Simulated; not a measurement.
# InTeAu4I4, a composed functional: a self-consistent calculation at fixed positions

Program: an electronic-structure code (development build), plane waves with its own PAW datasets. The cell is a stack of two films. It was generated, and needn't be a real material.

## Input

Lengths are in Å, energies in eV and positions fractional. Keys for the starting density, mixing and convergence are left out.

```yaml
crystal:
  lattice:
    - [5.203489, 0.05209, 0.023497]
    - [0.043391, 4.2923, -0.011525]
    - [0.070816, -0.041697, 15.008188]
  atoms:
    - { symbol: In, position: [0.243959, 0.164235, 0.074571] }
    - { symbol: Te, position: [0.752903, 0.164234, 0.075072] }
    - { symbol: Au, position: [0.292091, 0.005861, 0.37427] }
    - { symbol: Au, position: [0.786052, 0.998187, 0.76666] }
    - { symbol: Au, position: [0.791957, 0.497807, 0.373599] }
    - { symbol: Au, position: [0.276022, 0.488363, 0.770923] }
    - { symbol: I, position: [0.540391, 0.252543, 0.497035] }
    - { symbol: I, position: [0.537914, 0.241589, 0.887394] }
    - { symbol: I, position: [0.033774, 0.735972, 0.647834] }
    - { symbol: I, position: [0.038132, 0.74688, 0.249183] }
kpoints:
  mp_grid: { grid: [4, 4, 2], shift: [0.0, 0.0, 0.5] }
magnetization:
  spin_polarized: false
scf:
  occupations: { method: fermi_dirac, width: 0.0106 }
  lower_state_search: "off"
hamiltonian:
  pseudopotentials: { kind: paw }
  xc:
    exchange: { pbe: { weight: 1.0, kappa: 0.583, mu: 0.1628 } }
    correlation: pbesol
basis:
  ecutwfc: 420
```

## Result

- Free energy: -94622.6519 eV per cell, -9462.2652 eV per atom (its zero depends on the PAW datasets)
- Energy extrapolated to zero smearing: -94622.6510 eV per cell
- Valence electrons: 173
- k-points at the start of the run: 16
- Spin: not polarised

Electrons near each atom are the smooth valence density's integral over a sphere (radii in Å: In 1.40, Te 1.40, Au 1.40, I 1.40). The spheres may overlap, only waves up to 11 Å⁻¹ are summed, and the values aren't ionic charges.

| Atom | Electrons |
|---|---|
| In 1 | 11.51 |
| Te 2 | 14.26 |
| Au 3 | 17.87 |
| Au 4 | 18.00 |
| Au 5 | 17.90 |
| Au 6 | 17.98 |
| I 7 | 15.21 |
| I 8 | 15.32 |
| I 9 | 15.27 |
| I 10 | 15.19 |

Long-wave Fourier components of the smooth valence density, as its integral over the cell times exp(-iG·r), in electrons:

| h k l | d, Å | Re | Im |
|---|---|---|---|
| 0 0 1 | 15.008 | -10.4 | 4.83 |
| 0 0 2 | 7.504 | -21.0 | 22.8 |
| 1 0 0 | 5.202 | 1.74 | 3.15 |
| 0 0 3 | 5.003 | 7.27 | -45.0 |
| 1 0 1 | 4.930 | -5.63 | -7.44 |
| 1 0 -1 | 4.901 | -2.68 | 13.0 |
| 1 0 2 | 4.294 | -33.6 | -16.5 |
| 0 1 0 | 4.292 | 10.2 | -20.3 |
| 1 0 -2 | 4.257 | -28.0 | 34.0 |
| 0 1 -1 | 4.132 | 8.12 | -15.2 |
| 0 1 1 | 4.120 | 13.1 | -25.2 |
| 0 0 4 | 3.752 | -6.71 | -21.1 |
| 0 1 -2 | 3.734 | -4.19 | -30.6 |
| 0 1 2 | 3.716 | 16.9 | -45.3 |

This state isn't known to be the ground state.
